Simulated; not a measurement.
# Li4H4Rh, PBE: a self-consistent calculation at fixed positions

Program: an electronic-structure code (development build), plane waves with its own PAW datasets. The cell is strained, with displaced atoms. It was generated, and needn't be a real material.

## Input

Lengths are in Å, energies in eV and positions fractional. Keys for the starting density, mixing and convergence are left out.

```yaml
crystal:
  lattice:
    - [-0.047062, 0.046494, 4.077904]
    - [3.035595, -2.963461, 1.966869]
    - [3.320334, 3.201137, -2.03939]
  atoms:
    - { symbol: Li, position: [0.185521, 0.211281, 0.588473] }
    - { symbol: Li, position: [0.407998, 0.422345, 0.213042] }
    - { symbol: Li, position: [0.805367, 0.82567, 0.425343] }
    - { symbol: Li, position: [0.602577, 0.610573, 0.84919] }
    - { symbol: H, position: [0.326899, 0.794896, 0.357638] }
    - { symbol: H, position: [0.084783, 0.640172, 0.801428] }
    - { symbol: H, position: [0.667762, 0.26222, 0.671814] }
    - { symbol: H, position: [0.925189, 0.345271, 0.226737] }
    - { symbol: Rh, position: [0.979067, 0.99381, 0.963488] }
kpoints:
  mp_grid: { grid: [5, 4, 4], shift: [0.5, 0.5, 0.0] }
magnetization:
  spin_polarized: false
scf:
  occupations: { method: fermi_dirac }
  lower_state_search: "off"
hamiltonian:
  pseudopotentials: { kind: paw }
  xc: pbe
basis:
  ecutwfc: 420
```

## Result

- Free energy: -7288.0827 eV per cell, -809.7870 eV per atom (its zero depends on the PAW datasets)
- Energy extrapolated to zero smearing: -7288.0603 eV per cell
- Valence electrons: 33
- k-points at the start of the run: 40
- Spin: not polarised

Electrons near each atom are the smooth valence density's integral over a sphere (radii in Å: Li 1.40, H 0.66, Rh 1.40). The spheres may overlap, only waves up to 11 Å⁻¹ are summed, and the values aren't ionic charges.

| Atom | Electrons |
|---|---|
| Li 1 | 2.92 |
| Li 2 | 2.93 |
| Li 3 | 2.88 |
| Li 4 | 3.04 |
| H 5 | 0.64 |
| H 6 | 0.70 |
| H 7 | 0.69 |
| H 8 | 0.65 |
| Rh 9 | 16.34 |

Long-wave Fourier components of the smooth valence density, as its integral over the cell times exp(-iG·r), in electrons:

| h k l | d, Å | Re | Im |
|---|---|---|---|
| 0 0 1 | 4.610 | 10.9 | 3.06 |
| 0 1 0 | 4.272 | 10.5 | 0.69 |
| 1 0 -1 | 3.467 | 10.6 | -1.13 |
| 1 0 0 | 3.444 | 10.5 | 1.66 |
| 1 1 0 | 3.392 | 11.0 | 1.83 |
| 1 1 -1 | 3.368 | 11.6 | -0.76 |
| 0 1 1 | 3.170 | 8.03 | 3.68 |
| 0 1 -1 | 3.098 | 8.18 | -1.65 |
| 1 0 -2 | 2.383 | 12.3 | -1.55 |
| 1 0 1 | 2.360 | 5.68 | 3.53 |
| 1 1 1 | 2.358 | 11.7 | 2.13 |
| 1 1 -2 | 2.335 | 5.12 | -3.01 |
| 1 -1 -1 | 2.308 | 5.99 | -1.30 |
| 0 0 2 | 2.305 | 5.56 | 4.54 |

This state isn't known to be the ground state.
